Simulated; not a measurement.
# Cs3GaF6, r2SCAN: a self-consistent calculation at fixed positions

Program: an electronic-structure code (development build), plane waves with its own PAW datasets. The cell is disordered. It was generated, and needn't be a real material.

## Input

Lengths are in Å, energies in eV and positions fractional. Keys for the starting density, mixing and convergence are left out.

```yaml
crystal:
  lattice:
    - [6.610403, -0.665122, -0.938333]
    - [-1.292799, 5.641678, -0.586399]
    - [-0.532217, -0.912713, 6.683069]
  atoms:
    - { symbol: Cs, position: [0.2404, 0.461964, 0.124095] }
    - { symbol: Cs, position: [0.637896, 0.351153, 0.794531] }
    - { symbol: Cs, position: [0.756193, 0.06197, 0.266782] }
    - { symbol: Ga, position: [0.585014, 0.77483, 0.587185] }
    - { symbol: F, position: [0.871815, 0.939846, 0.859848] }
    - { symbol: F, position: [0.311559, 0.00735, 0.943829] }
    - { symbol: F, position: [0.04196, 0.349631, 0.680997] }
    - { symbol: F, position: [0.187921, 0.649874, 0.679385] }
    - { symbol: F, position: [0.094652, 0.854707, 0.3019] }
    - { symbol: F, position: [0.458243, 0.827518, 0.848439] }
kpoints:
  mp_grid: { grid: [3, 4, 3], shift: [0.0, 0.0, 0.5] }
magnetization:
  spin_polarized: false
scf:
  occupations: { method: fermi_dirac }
  lower_state_search: "off"
hamiltonian:
  pseudopotentials: { kind: paw }
  xc: r2scan
basis:
  ecutwfc: 500
```

## Result

- Free energy: -25702.9880 eV per cell, -2570.2988 eV per atom (its zero depends on the PAW datasets)
- Energy extrapolated to zero smearing: -25702.8781 eV per cell
- Valence electrons: 82
- k-points at the start of the run: 19
- Spin: not polarised

Electrons near each atom are the smooth valence density's integral over a sphere (radii in Å: Cs 1.40, Ga 1.40, F 0.96). The spheres may overlap, only waves up to 11 Å⁻¹ are summed, and the values aren't ionic charges.

| Atom | Electrons |
|---|---|
| Cs 1 | 6.69 |
| Cs 2 | 6.70 |
| Cs 3 | 6.71 |
| Ga 4 | 11.74 |
| F 5 | 6.66 |
| F 6 | 6.62 |
| F 7 | 6.59 |
| F 8 | 6.52 |
| F 9 | 6.65 |
| F 10 | 6.68 |

Long-wave Fourier components of the smooth valence density, as its integral over the cell times exp(-iG·r), in electrons:

| h k l | d, Å | Re | Im |
|---|---|---|---|
| 0 0 1 | 6.335 | 2.66 | 19.7 |
| 1 0 0 | 6.132 | -2.95 | -4.12 |
| 0 1 0 | 5.304 | 10.4 | 15.8 |
| 1 0 -1 | 5.213 | 1.17 | 1.17 |
| 1 -1 0 | 4.998 | -6.82 | 17.9 |
| 0 1 -1 | 4.822 | 12.4 | -3.44 |
| 1 -1 1 | 4.009 | -9.26 | -14.2 |
| 1 0 1 | 3.886 | -3.00 | -13.7 |
| 1 -1 -1 | 3.844 | 9.18 | -3.53 |
| 1 1 -1 | 3.604 | -10.6 | 10.3 |
| 0 1 1 | 3.583 | 2.27 | -10.9 |
| 1 1 0 | 3.445 | 0.82 | -2.39 |
| 1 0 -2 | 3.214 | -7.49 | -1.08 |
| 2 -1 0 | 3.199 | -6.34 | 6.37 |

This state isn't known to be the ground state.
